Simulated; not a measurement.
# As6Co8Na2, r2SCAN: a self-consistent calculation at fixed positions

Program: an electronic-structure code (development build), plane waves with its own PAW datasets. The cell is a known structure type with other elements put in, then strained and with its atoms displaced. It was generated, and needn't be a real material.

## Input

Lengths are in Å, energies in eV and positions fractional. Keys for the starting density, mixing and convergence are left out.

```yaml
crystal:
  lattice:
    - [4.128582, -0.023533, 0.06546]
    - [2.043906, 3.432018, -0.089179]
    - [0.34555, -0.743083, 21.795223]
  atoms:
    - { symbol: As, position: [0.662329, 0.691619, 0.7502] }
    - { symbol: As, position: [0.321497, 0.337544, 0.253093] }
    - { symbol: As, position: [0.653045, 0.676233, 0.08467] }
    - { symbol: As, position: [0.363752, 0.330345, 0.585581] }
    - { symbol: As, position: [0.685919, 0.669473, 0.412438] }
    - { symbol: As, position: [0.33292, 0.34435, 0.916818] }
    - { symbol: Co, position: [0.661559, 0.673946, 0.617133] }
    - { symbol: Co, position: [0.321009, 0.337525, 0.115804] }
    - { symbol: Co, position: [0.64909, 0.689111, 0.884064] }
    - { symbol: Co, position: [0.33761, 0.338864, 0.384973] }
    - { symbol: Co, position: [0.65651, 0.672381, 0.20005] }
    - { symbol: Co, position: [0.344833, 0.33982, 0.698748] }
    - { symbol: Co, position: [0.677646, 0.671446, 0.304071] }
    - { symbol: Co, position: [0.324179, 0.325144, 0.800646] }
    - { symbol: Na, position: [0.989649, 0.988701, 0.996139] }
    - { symbol: Na, position: [0.009793, 0.977244, 0.499912] }
kpoints:
  mp_grid: { grid: [5, 5, 1], shift: [0.5, 0.5, 0.0] }
magnetization:
  spin_polarized: false
scf:
  occupations: { method: fermi_dirac, width: 0.0157 }
  lower_state_search: "off"
hamiltonian:
  pseudopotentials: { kind: paw }
  xc: r2scan
basis:
  ecutwfc: 500
```

## Result

- Free energy: -73210.7694 eV per cell, -4575.6731 eV per atom (its zero depends on the PAW datasets)
- Energy extrapolated to zero smearing: -73210.7639 eV per cell
- Valence electrons: 244
- k-points at the start of the run: 13
- Spin: not polarised

Electrons near each atom are the smooth valence density's integral over a sphere (radii in Å: As 1.40, Co 1.39, Na 1.40). The spheres may overlap, only waves up to 11 Å⁻¹ are summed, and the values aren't ionic charges.

| Atom | Electrons |
|---|---|
| As 1 | 14.03 |
| As 2 | 14.00 |
| As 3 | 14.15 |
| As 4 | 14.16 |
| As 5 | 14.20 |
| As 6 | 14.18 |
| Co 7 | 16.41 |
| Co 8 | 16.39 |
| Co 9 | 16.39 |
| Co 10 | 16.45 |
| Co 11 | 16.46 |
| Co 12 | 16.53 |
| Co 13 | 16.56 |
| Co 14 | 16.54 |
| Na 15 | 8.31 |
| Na 16 | 8.29 |

Long-wave Fourier components of the smooth valence density, as its integral over the cell times exp(-iG·r), in electrons:

| h k l | d, Å | Re | Im |
|---|---|---|---|
| 0 0 1 | 21.747 | -0.47 | 0.19 |
| 0 0 2 | 10.874 | -29.2 | 1.60 |
| 0 0 3 | 7.249 | 3.02 | -0.33 |
| 0 0 4 | 5.437 | -29.5 | -0.01 |
| 0 0 5 | 4.349 | -0.23 | 2.22 |
| 0 0 6 | 3.625 | -51.5 | 1.89 |
| 1 0 0 | 3.554 | -75.4 | -0.43 |
| 1 0 1 | 3.543 | 13.5 | -6.22 |
| 1 1 0 | 3.523 | -74.5 | 4.69 |
| 1 1 -1 | 3.482 | 13.6 | -3.77 |
| 1 0 -1 | 3.473 | -13.1 | 1.07 |
| 1 1 1 | 3.473 | -15.5 | -0.52 |
| 1 0 2 | 3.442 | 31.0 | 3.34 |
| 0 1 0 | 3.438 | -68.2 | 4.99 |

This state isn't known to be the ground state.
